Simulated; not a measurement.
# Ba2Ti2O6, r2SCAN: a self-consistent calculation at fixed positions

Program: an electronic-structure code (development build), plane waves with its own PAW datasets. The cell matches entry 9014273 of the Crystallography Open Database, at 1.024 times its volume per atom.

## Input

Lengths are in Å, energies in eV and positions fractional. Keys for the starting density, mixing and convergence are left out.

```yaml
crystal:
  lattice:
    - [4.01799055, 4.01799055, 0.0]
    - [4.01799055, -4.01799055, 0.0]
    - [0.0, 0.0, 4.05831158]
  atoms:
    - { symbol: Ba, position: [0.0, 0.0, 0.0] }
    - { symbol: Ba, position: [0.5, 0.5, 0.0] }
    - { symbol: Ti, position: [0.0, 0.5, 0.265] }
    - { symbol: Ti, position: [0.5, 0.0, 0.265] }
    - { symbol: O, position: [0.0, 0.5, 0.977] }
    - { symbol: O, position: [0.5, 0.0, 0.977] }
    - { symbol: O, position: [0.25, 0.25, 0.236] }
    - { symbol: O, position: [0.75, 0.75, 0.236] }
    - { symbol: O, position: [0.25, 0.75, 0.236] }
    - { symbol: O, position: [0.75, 0.25, 0.236] }
kpoints:
  mp_grid: { grid: [3, 3, 5], shift: [0.5, 0.5, 0.0] }
magnetization:
  spin_polarized: true
scf:
  occupations: { method: fermi_dirac }
hamiltonian:
  pseudopotentials: { kind: paw }
  xc: r2scan
basis:
  ecutwfc: 500
```

## Result

- Free energy: -20333.9451 eV per cell, -2033.3945 eV per atom (its zero depends on the PAW datasets)
- Energy extrapolated to zero smearing: -20333.9451 eV per cell
- Valence electrons: 80
- k-points at the start of the run: 9
- Spin: collinear, with every site's spin moment under 0.01 μB

Electrons near each atom are the smooth valence density's integral over a sphere (radii in Å: Ba 1.40, Ti 1.40, O 0.95). The spheres may overlap, only waves up to 11 Å⁻¹ are summed, and the values aren't ionic charges.

| Atom | Electrons |
|---|---|
| Ba 1 | 7.92 |
| Ba 2 | 7.92 |
| Ti 3 | 15.31 |
| Ti 4 | 15.31 |
| O 5 | 7.31 |
| O 6 | 7.31 |
| O 7 | 5.90 |
| O 8 | 5.90 |
| O 9 | 5.90 |
| O 10 | 5.90 |

Long-wave Fourier components of the smooth valence density, as its integral over the cell times exp(-iG·r), in electrons:

| h k l | d, Å | Re | Im |
|---|---|---|---|
| 0 0 1 | 4.058 | 21.1 | -37.2 |
| 1 1 0 | 4.018 | -17.0 | 0.00 |
| 1 -1 0 | 4.018 | -17.0 | 0.00 |
| 1 1 1 | 2.855 | -0.73 | 13.1 |
| 1 1 -1 | 2.855 | -0.73 | -13.1 |
| 1 -1 1 | 2.855 | -0.73 | 13.1 |
| 1 -1 -1 | 2.855 | -0.73 | -13.1 |
| 0 2 0 | 2.841 | 11.4 | 0.00 |
| 2 0 0 | 2.841 | 11.4 | 0.00 |
| 0 2 1 | 2.328 | 8.50 | 4.16 |
| 0 2 -1 | 2.328 | 8.50 | -4.16 |
| 2 0 1 | 2.328 | 8.50 | 4.16 |
| 2 0 -1 | 2.328 | 8.50 | -4.16 |
| 0 0 2 | 2.029 | -13.9 | 1.88 |

This state isn't known to be the ground state.
